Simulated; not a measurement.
# K2Zn2Ge2, r2SCAN: a self-consistent calculation at fixed positions

Program: an electronic-structure code (development build), plane waves with its own PAW datasets. The cell is a known structure type with other elements put in, at an estimated volume. It was generated, and needn't be a real material.

## Input

Lengths are in Å, energies in eV and positions fractional. Keys for the starting density, mixing and convergence are left out.

```yaml
crystal:
  lattice:
    - [4.374757, 0.0, 0.0]
    - [-2.187379, 3.788655, 0.0]
    - [0.0, 0.0, 10.11783]
  atoms:
    - { symbol: K, position: [0.0, 0.0, 0.0] }
    - { symbol: K, position: [0.0, 0.0, 0.5] }
    - { symbol: Zn, position: [0.3333, 0.6667, 0.75] }
    - { symbol: Zn, position: [0.6666, 0.3333, 0.25] }
    - { symbol: Ge, position: [0.3333, 0.6667, 0.25] }
    - { symbol: Ge, position: [0.6666, 0.3333, 0.75] }
kpoints:
  mp_grid: { grid: [5, 5, 2], shift: [0.0, 0.0, 0.0] }
magnetization:
  spin_polarized: false
scf:
  occupations: { method: fermi_dirac, width: 0.0483 }
  lower_state_search: "off"
hamiltonian:
  pseudopotentials: { kind: paw }
  xc: r2scan
basis:
  ecutwfc: 500
```

## Result

- Free energy: -18342.5017 eV per cell, -3057.0836 eV per atom (its zero depends on the PAW datasets)
- Energy extrapolated to zero smearing: -18342.4823 eV per cell
- Valence electrons: 70
- k-points at the start of the run: 18
- Spin: not polarised

Electrons near each atom are the smooth valence density's integral over a sphere (radii in Å: K 1.40, Zn 1.40, Ge 1.40). The spheres may overlap, only waves up to 11 Å⁻¹ are summed, and the values aren't ionic charges.

| Atom | Electrons |
|---|---|
| K 1 | 7.86 |
| K 2 | 7.86 |
| Zn 3 | 11.21 |
| Zn 4 | 11.21 |
| Ge 5 | 12.84 |
| Ge 6 | 12.84 |

Long-wave Fourier components of the smooth valence density, as its integral over the cell times exp(-iG·r), in electrons:

| h k l | d, Å | Re | Im |
|---|---|---|---|
| 0 0 2 | 5.059 | -31.0 | 0.00 |
| 0 1 0 | 3.789 | -8.27 | 0.00 |
| 1 0 0 | 3.789 | -8.28 | -0.01 |
| 1 -1 0 | 3.789 | -8.28 | -0.01 |
| 0 1 1 | 3.548 | 2.50 | 0.00 |
| 0 1 -1 | 3.548 | -2.50 | 0.00 |
| 1 0 1 | 3.548 | -2.50 | 0.00 |
| 1 0 -1 | 3.548 | 2.50 | 0.00 |
| 1 -1 1 | 3.548 | 2.50 | 0.00 |
| 1 -1 -1 | 3.548 | -2.50 | 0.00 |
| 0 1 2 | 3.033 | 28.4 | 0.00 |
| 0 1 -2 | 3.033 | 28.4 | 0.00 |
| 1 0 2 | 3.033 | 28.4 | 0.01 |
| 1 0 -2 | 3.033 | 28.4 | 0.01 |

This state isn't known to be the ground state.
